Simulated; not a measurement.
# Nb2Br10, r2SCAN: a self-consistent calculation at fixed positions

Program: an electronic-structure code (development build), plane waves with its own PAW datasets. The cell matches entry 8102968 of the Crystallography Open Database, at 0.984 times its volume per atom.

## Input

Lengths are in Å, energies in eV and positions fractional. Keys for the starting density, mixing and convergence are left out.

```yaml
crystal:
  lattice:
    - [6.42641, 0.0, 0.0]
    - [-3.083183, 6.276923, 0.0]
    - [-0.148075, -3.502453, 8.864863]
  atoms:
    - { symbol: Nb, position: [0.89344, 0.77745, 0.27635] }
    - { symbol: Nb, position: [0.10656, 0.22255, 0.72365] }
    - { symbol: Br, position: [0.2479, 0.18731, 0.45515] }
    - { symbol: Br, position: [0.7521, 0.81269, 0.54485] }
    - { symbol: Br, position: [0.12329, 0.61827, 0.35255] }
    - { symbol: Br, position: [0.87671, 0.38173, 0.64745] }
    - { symbol: Br, position: [0.69257, 0.99432, 0.25183] }
    - { symbol: Br, position: [0.30743, 0.00568, 0.74817] }
    - { symbol: Br, position: [0.54584, 0.41557, 0.16637] }
    - { symbol: Br, position: [0.45416, 0.58443, 0.83363] }
    - { symbol: Br, position: [0.07785, 0.81505, 0.06369] }
    - { symbol: Br, position: [0.92215, 0.18495, 0.93631] }
kpoints:
  mp_grid: { grid: [3, 3, 2], shift: [0.0, 0.5, 0.5] }
magnetization:
  spin_polarized: false
scf:
  occupations: { method: fermi_dirac }
  lower_state_search: "off"
hamiltonian:
  pseudopotentials: { kind: paw }
  xc: r2scan
basis:
  ecutwfc: 500
```

## Result

- Free energy: -37067.9948 eV per cell, -3088.9996 eV per atom (its zero depends on the PAW datasets)
- Energy extrapolated to zero smearing: -37067.9946 eV per cell
- Valence electrons: 96
- k-points at the start of the run: 9
- Spin: not polarised

Electrons near each atom are the smooth valence density's integral over a sphere (radii in Å: Nb 1.40, Br 1.40). The spheres may overlap, only waves up to 11 Å⁻¹ are summed, and the values aren't ionic charges.

| Atom | Electrons |
|---|---|
| Nb 1 | 11.31 |
| Nb 2 | 11.31 |
| Br 3 | 6.15 |
| Br 4 | 6.15 |
| Br 5 | 6.13 |
| Br 6 | 6.13 |
| Br 7 | 6.13 |
| Br 8 | 6.13 |
| Br 9 | 6.13 |
| Br 10 | 6.13 |
| Br 11 | 6.13 |
| Br 12 | 6.13 |

Long-wave Fourier components of the smooth valence density, as the integral over the cell of the density times exp(-iG·r), in electrons:

| h k l | d, Å | Re | Im |
|---|---|---|---|
| 0 0 1 | 8.865 | -5.83 | 0.00 |
| 0 1 -1 | 5.990 | -23.9 | 0.00 |
| 0 1 0 | 5.838 | 5.59 | 0.00 |
| 1 0 0 | 5.668 | 19.5 | 0.00 |
| 1 -1 0 | 5.591 | 17.5 | 0.00 |
| 1 0 -1 | 5.237 | -17.6 | 0.00 |
| 1 -1 1 | 5.136 | -16.9 | 0.00 |
| 0 0 2 | 4.432 | -19.5 | 0.00 |
| 1 0 1 | 4.417 | 9.36 | 0.00 |
| 1 -1 -1 | 4.406 | 10.9 | 0.00 |
| 0 1 -2 | 4.392 | 4.34 | 0.00 |
| 0 1 1 | 4.216 | 18.8 | 0.00 |
| 1 0 -2 | 3.857 | -7.71 | 0.00 |
| 1 -1 2 | 3.799 | -9.67 | 0.00 |

This state isn't known to be the ground state.
